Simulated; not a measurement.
# Sb2Ag2Br2S4, r2SCAN: a self-consistent calculation at fixed positions

Program: an electronic-structure code (development build), plane waves with its own PAW datasets. The cell is a known structure type with other elements put in, at an estimated volume. It was generated, and needn't be a real material.

## Input

Lengths are in Å, energies in eV and positions fractional. Keys for the starting density, mixing and convergence are left out.

```yaml
crystal:
  lattice:
    - [0.0, 3.899519, 0.0]
    - [6.417194, -1.94976, 0.0]
    - [0.185651, 0.0, -9.581836]
  atoms:
    - { symbol: Sb, position: [0.28673, 0.57346, 0.31185] }
    - { symbol: Sb, position: [0.71327, 0.42654, 0.68815] }
    - { symbol: Ag, position: [0.0, 0.0, 0.0] }
    - { symbol: Ag, position: [0.0, 0.0, 0.5] }
    - { symbol: Br, position: [0.36487, 0.72974, 0.92411] }
    - { symbol: Br, position: [0.63513, 0.27026, 0.07589] }
    - { symbol: S, position: [0.35424, 0.70848, 0.54971] }
    - { symbol: S, position: [0.64576, 0.29152, 0.45029] }
    - { symbol: S, position: [0.91539, 0.83078, 0.25877] }
    - { symbol: S, position: [0.08461, 0.16922, 0.74123] }
kpoints:
  mp_grid: { grid: [5, 3, 2], shift: [0.5, 0.0, 0.5] }
magnetization:
  spin_polarized: false
scf:
  occupations: { method: fermi_dirac, width: 0.0408 }
  lower_state_search: "off"
hamiltonian:
  pseudopotentials: { kind: paw }
  xc: r2scan
basis:
  ecutwfc: 500
```

## Result

- Free energy: -37417.7706 eV per cell, -3741.7771 eV per atom (its zero depends on the PAW datasets)
- Energy extrapolated to zero smearing: -37417.7493 eV per cell
- Valence electrons: 106
- k-points at the start of the run: 15
- Spin: not polarised

Electrons near each atom are the smooth valence density's integral over a sphere (radii in Å: Sb 1.40, Ag 1.40, Br 1.40, S 1.32). The spheres may overlap, only waves up to 11 Å⁻¹ are summed, and the values aren't ionic charges.

| Atom | Electrons |
|---|---|
| Sb 1 | 12.93 |
| Sb 2 | 12.93 |
| Ag 3 | 17.93 |
| Ag 4 | 17.96 |
| Br 5 | 6.06 |
| Br 6 | 6.06 |
| S 7 | 5.30 |
| S 8 | 5.30 |
| S 9 | 5.27 |
| S 10 | 5.27 |

Long-wave Fourier components of the smooth valence density, as its integral over the cell times exp(-iG·r), in electrons:

| h k l | d, Å | Re | Im |
|---|---|---|---|
| 0 0 1 | 9.582 | -10.2 | 0.00 |
| 0 1 0 | 6.416 | 12.0 | 0.00 |
| 0 1 1 | 5.380 | 19.5 | 0.00 |
| 0 1 -1 | 5.284 | -1.32 | 0.00 |
| 0 0 2 | 4.791 | 19.5 | 0.00 |
| 0 1 2 | 3.875 | 27.1 | 0.00 |
| 0 1 -2 | 3.804 | 46.3 | 0.00 |
| 1 0 0 | 3.731 | 20.6 | 0.00 |
| 1 -1 0 | 3.731 | 20.6 | 0.00 |
| 1 0 1 | 3.483 | -9.44 | 0.00 |
| 1 -1 -1 | 3.483 | -9.44 | 0.00 |
| 1 0 -1 | 3.470 | 11.1 | 0.00 |
| 1 -1 1 | 3.470 | 11.1 | 0.00 |
| 0 2 0 | 3.208 | 23.3 | 0.00 |

This state isn't known to be the ground state.
